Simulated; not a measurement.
# V2O2, r2SCAN +U: a self-consistent calculation at fixed positions

Program: an electronic-structure code (development build), plane waves with its own PAW datasets. The cell is a known structure type with other elements put in, at an estimated volume. It was generated, and needn't be a real material.

## Input

Lengths are in Å, energies in eV and positions fractional. Keys for the starting density, mixing and convergence are left out.

```yaml
crystal:
  lattice:
    - [4.44297418, 2.22148709, 2.22148709]
    - [2.22148709, 4.44297418, 2.22148709]
    - [2.22148709, 2.22148709, 4.44297418]
  atoms:
    - { symbol: V, position: [0.0, 0.0, 0.0], spin: 3.0 }
    - { symbol: V, position: [0.5, 0.5, 0.5], spin: -3.0 }
    - { symbol: O, position: [0.25, 0.25, 0.25] }
    - { symbol: O, position: [0.75, 0.75, 0.75] }
kpoints:
  mp_grid: { grid: [7, 7, 7], shift: [0.0, 0.0, 0.0] }
magnetization:
  spin_polarized: true
scf:
  occupations: { method: gaussian, width: 0.0173 }
hamiltonian:
  pseudopotentials: { kind: paw }
  xc: r2scan
  hubbard:
    projectors: all-electron-ortho-atomic
    sites: [{ species: V, l: d, u_eff: 3.66 }]
basis:
  ecutwfc: 500
```

## Result

- Free energy: -6972.3599 eV per cell, -1743.0900 eV per atom (its zero depends on the PAW datasets)
- Energy extrapolated to zero smearing: -6972.3599 eV per cell
- Valence electrons: 38
- k-points at the start of the run: 44
- Spin: collinear
- Total spin moment of the cell: about 0.0 μB

Electrons near each atom are the smooth valence density's integral over a sphere (radii in Å: V 1.40, O 0.95). The spheres may overlap, only waves up to 11 Å⁻¹ are summed, and the values aren't ionic charges. The spin moments are the program's own, from other spheres that don't overlap.

| Atom | Electrons | Spin moment, μB |
|---|---|---|
| V 1 | 12.09 | 2.35 |
| V 2 | 12.09 | -2.35 |
| O 3 | 5.77 | 0.00 |
| O 4 | 5.77 | 0.00 |

Long-wave Fourier components of the smooth valence density, as its integral over the cell times exp(-iG·r), in electrons:

| h k l | d, Å | Re | Im |
|---|---|---|---|
| 0 1 1 | 2.565 | 6.84 | 0.00 |
| 1 0 1 | 2.565 | 6.84 | 0.00 |
| 1 1 0 | 2.565 | 6.84 | 0.00 |
| 2 2 2 | 2.565 | 6.85 | 0.00 |
| 1 1 2 | 2.221 | 20.0 | 0.00 |
| 1 2 1 | 2.221 | 20.0 | 0.00 |
| 2 1 1 | 2.221 | 20.0 | 0.00 |
| 1 -1 0 | 1.571 | 12.3 | 0.00 |
| 2 3 3 | 1.571 | 12.3 | 0.00 |
| 3 2 3 | 1.571 | 12.3 | 0.00 |
| 3 3 2 | 1.571 | 12.3 | 0.00 |
| 0 1 -1 | 1.571 | 12.3 | 0.00 |
| 1 0 -1 | 1.571 | 12.3 | 0.00 |
| 0 0 2 | 1.340 | 3.31 | 0.00 |

This state isn't known to be the ground state.
